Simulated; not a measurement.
# S4Nb2Na2, PBE with spin-orbit coupling: a self-consistent calculation at fixed positions

Program: an electronic-structure code (development build), plane waves with its own PAW datasets. The cell is a known structure type with other elements put in, then strained and with its atoms displaced. It was generated, and needn't be a real material.

## Input

Lengths are in Å, energies in eV and positions fractional. Keys for the starting density, mixing and convergence are left out.

```yaml
crystal:
  lattice:
    - [1.711816, 2.883927, -0.044226]
    - [-1.710115, 2.882946, 0.072235]
    - [-0.514827, 0.071485, 15.474349]
  atoms:
    - { symbol: S, position: [0.38428, 0.285286, 0.136876] }
    - { symbol: S, position: [0.696248, 0.632286, 0.645934] }
    - { symbol: S, position: [0.312739, 0.369778, 0.355223] }
    - { symbol: S, position: [0.688188, 0.64843, 0.858297] }
    - { symbol: Nb, position: [0.113093, 0.985487, 0.23136], spin: 1, spin_axis: [-0.28556, -0.31199, -0.90615] }
    - { symbol: Nb, position: [0.964463, 0.968123, 0.748996], spin: 1, spin_axis: [-0.28556, -0.31199, -0.90615] }
    - { symbol: Na, position: [0.035141, 0.934009, 0.000491] }
    - { symbol: Na, position: [0.076708, 0.977004, 0.476473] }
kpoints:
  mp_grid: { grid: [6, 6, 2], shift: [0.5, 0.0, 0.0] }
magnetization:
  noncollinear: true
  spin_orbit: true
scf:
  occupations: { method: fermi_dirac, width: 0.0221 }
hamiltonian:
  pseudopotentials: { kind: paw_fr }
  xc: pbe
basis:
  ecutwfc: 420
```

## Result

- Free energy: -15695.2895 eV per cell, -1961.9112 eV per atom (its zero depends on the PAW datasets)
- Energy extrapolated to zero smearing: -15695.2876 eV per cell
- Valence electrons: 68
- k-points at the start of the run: 72
- Spin: spinor wavefunctions, with every site's spin moment under 0.01 μB

Electrons near each atom are the smooth valence density's integral over a sphere (radii in Å: S 1.32, Nb 1.40, Na 1.40). The spheres may overlap, only waves up to 11 Å⁻¹ are summed, and the values aren't ionic charges.

| Atom | Electrons |
|---|---|
| S 1 | 5.68 |
| S 2 | 5.47 |
| S 3 | 5.37 |
| S 4 | 5.44 |
| Nb 5 | 11.45 |
| Nb 6 | 11.38 |
| Na 7 | 8.30 |
| Na 8 | 8.32 |

Long-wave Fourier components of the smooth valence density, as the integral over the cell of the density times exp(-iG·r), in electrons:

| h k l | d, Å | Re | Im |
|---|---|---|---|
| 0 0 1 | 15.447 | 1.83 | -1.08 |
| 0 0 2 | 7.724 | -11.1 | -0.43 |
| 0 0 3 | 5.149 | -2.01 | -4.51 |
| 0 0 4 | 3.862 | 15.7 | 7.73 |
| 0 0 5 | 3.090 | 4.45 | -3.57 |
| 1 0 0 | 2.941 | 19.1 | -6.66 |
| 0 1 0 | 2.938 | 20.1 | 5.08 |
| 0 1 1 | 2.920 | -5.81 | -0.33 |
| 1 0 -1 | 2.917 | 13.4 | 0.06 |
| 1 1 0 | 2.883 | 19.0 | -1.86 |
| 1 0 1 | 2.861 | -12.0 | 2.68 |
| 0 1 -1 | 2.853 | 7.64 | 3.15 |
| 1 1 1 | 2.839 | 0.57 | 2.50 |
| 1 1 -1 | 2.829 | 0.72 | 3.43 |

This state isn't known to be the ground state.
